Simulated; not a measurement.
# Hg3, PBE: a self-consistent calculation at fixed positions

Program: an electronic-structure code (development build), plane waves with its own PAW datasets. The cell is a crystal's, with a point defect. It was generated, and needn't be a real material.

## Input

Lengths are in Å, energies in eV and positions fractional. Keys for the starting density, mixing and convergence are left out.

```yaml
crystal:
  lattice:
    - [4.501423, 0.005893, -5.5e-05]
    - [0.005893, 4.500384, -0.000106]
    - [-5.5e-05, -0.000106, 4.509982]
  atoms:
    - { symbol: Hg, position: [0.008065, 0.459686, 0.508149] }
    - { symbol: Hg, position: [0.49168, 0.031062, 0.477308] }
    - { symbol: Hg, position: [0.495664, 0.447896, 0.970813] }
kpoints:
  mp_grid: { grid: [4, 4, 4], shift: [0.0, 0.0, 0.0] }
magnetization:
  spin_polarized: false
scf:
  occupations: { method: fermi_dirac }
  lower_state_search: "off"
hamiltonian:
  pseudopotentials: { kind: paw }
  xc: pbe
basis:
  ecutwfc: 420
```

## Result

- Free energy: -41440.1553 eV per cell, -13813.3851 eV per atom (its zero depends on the PAW datasets)
- Energy extrapolated to zero smearing: -41440.1373 eV per cell
- Valence electrons: 60
- k-points at the start of the run: 36
- Spin: not polarised

Electrons near each atom are the smooth valence density's integral over a sphere (radii in Å: Hg 1.40). The spheres may overlap, only waves up to 11 Å⁻¹ are summed, and the values aren't ionic charges.

| Atom | Electrons |
|---|---|
| Hg 1 | 18.52 |
| Hg 2 | 18.54 |
| Hg 3 | 18.52 |

Long-wave Fourier components of the smooth valence density, as its integral over the cell times exp(-iG·r), in electrons:

| h k l | d, Å | Re | Im |
|---|---|---|---|
| 0 0 1 | 4.510 | -16.1 | 1.46 |
| 1 0 0 | 4.501 | -16.0 | -2.08 |
| 0 1 0 | 4.500 | -14.9 | -12.2 |
| 1 1 0 | 3.187 | -13.5 | 3.79 |
| 1 0 -1 | 3.186 | -13.0 | 0.85 |
| 1 0 1 | 3.186 | -13.0 | 1.13 |
| 0 1 -1 | 3.186 | -12.8 | 6.40 |
| 0 1 1 | 3.186 | -11.7 | -3.09 |
| 1 -1 0 | 3.179 | -12.7 | -3.16 |
| 1 1 -1 | 2.603 | 31.9 | 1.55 |
| 1 1 1 | 2.603 | 31.1 | 7.27 |
| 1 -1 1 | 2.598 | 31.2 | -0.93 |
| 1 -1 -1 | 2.598 | 31.1 | -6.67 |
| 0 0 2 | 2.255 | 26.7 | 4.97 |

This state isn't known to be the ground state.
